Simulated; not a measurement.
# K3Au3Pb2, PBE0: a self-consistent calculation at fixed positions

Program: an electronic-structure code (development build), plane waves with its own PAW datasets. The cell is a known structure type with other elements put in, at an estimated volume. It was generated, and needn't be a real material.

## Input

Lengths are in Å, energies in eV and positions fractional. Keys for the starting density, mixing and convergence are left out.

```yaml
crystal:
  lattice:
    - [3.205217, 5.551596, 0.0]
    - [-3.205217, 5.551596, 0.0]
    - [-3.205217, 1.850529, 7.193455]
  atoms:
    - { symbol: K, position: [0.5, 0.0, 0.5] }
    - { symbol: K, position: [0.0813, 0.8374, 0.2439] }
    - { symbol: K, position: [0.9187, 0.1626, 0.7561] }
    - { symbol: Au, position: [0.5, 0.5, 0.0] }
    - { symbol: Au, position: [0.0, 0.5, 0.0] }
    - { symbol: Au, position: [0.5, 0.0, 0.0] }
    - { symbol: Pb, position: [0.2471, 0.5058, 0.7413] }
    - { symbol: Pb, position: [0.7529, 0.4942, 0.2587] }
kpoints:
  mp_grid: { grid: [2, 2, 2], shift: [0, 0, 0] }
magnetization:
  spin_polarized: false
scf:
  occupations: { method: fermi_dirac }
hamiltonian:
  pseudopotentials: { kind: paw }
  xc: pbe0
basis:
  ecutwfc: 420
```

## Result

The hybrid ran on the mesh above. Its free energy and density were then corrected to a 4×4×3 mesh, by adding the change that a PBE run showed between the two meshes.

- Free energy: -67879.6163 eV per cell, -8484.9520 eV per atom (its zero depends on the PAW datasets)
- Valence electrons: 112
- k-points at the start of the run: 4
- Spin: not polarised

Electrons near each atom are the smooth valence density's integral over a sphere (radii in Å: K 1.40, Au 1.40, Pb 1.40). The spheres may overlap, only waves up to 11 Å⁻¹ are summed, and the values aren't ionic charges.

| Atom | Electrons |
|---|---|
| K 1 | 7.80 |
| K 2 | 7.84 |
| K 3 | 7.84 |
| Au 4 | 17.90 |
| Au 5 | 17.90 |
| Au 6 | 17.90 |
| Pb 7 | 12.23 |
| Pb 8 | 12.23 |

Long-wave Fourier components of the smooth valence density, as its integral over the cell times exp(-iG·r), in electrons:

| h k l | d, Å | Re | Im |
|---|---|---|---|
| 0 0 1 | 7.194 | 43.6 | 0.00 |
| 0 1 1 | 5.377 | -10.5 | 0.00 |
| 1 0 0 | 5.377 | -10.5 | 0.00 |
| 1 1 0 | 5.377 | -10.5 | 0.00 |
| 0 1 0 | 4.936 | -23.4 | 0.00 |
| 1 0 -1 | 4.936 | -23.4 | 0.00 |
| 1 1 1 | 4.936 | -23.4 | 0.00 |
| 0 1 2 | 3.869 | 5.06 | 0.00 |
| 1 0 1 | 3.869 | 5.06 | 0.00 |
| 1 1 -1 | 3.869 | 5.06 | 0.00 |
| 0 0 2 | 3.597 | 17.1 | 0.00 |
| 1 1 2 | 3.407 | -26.1 | 0.00 |
| 0 1 -1 | 3.407 | -26.1 | 0.00 |
| 1 0 -2 | 3.407 | -26.1 | 0.00 |

This state isn't known to be the ground state.
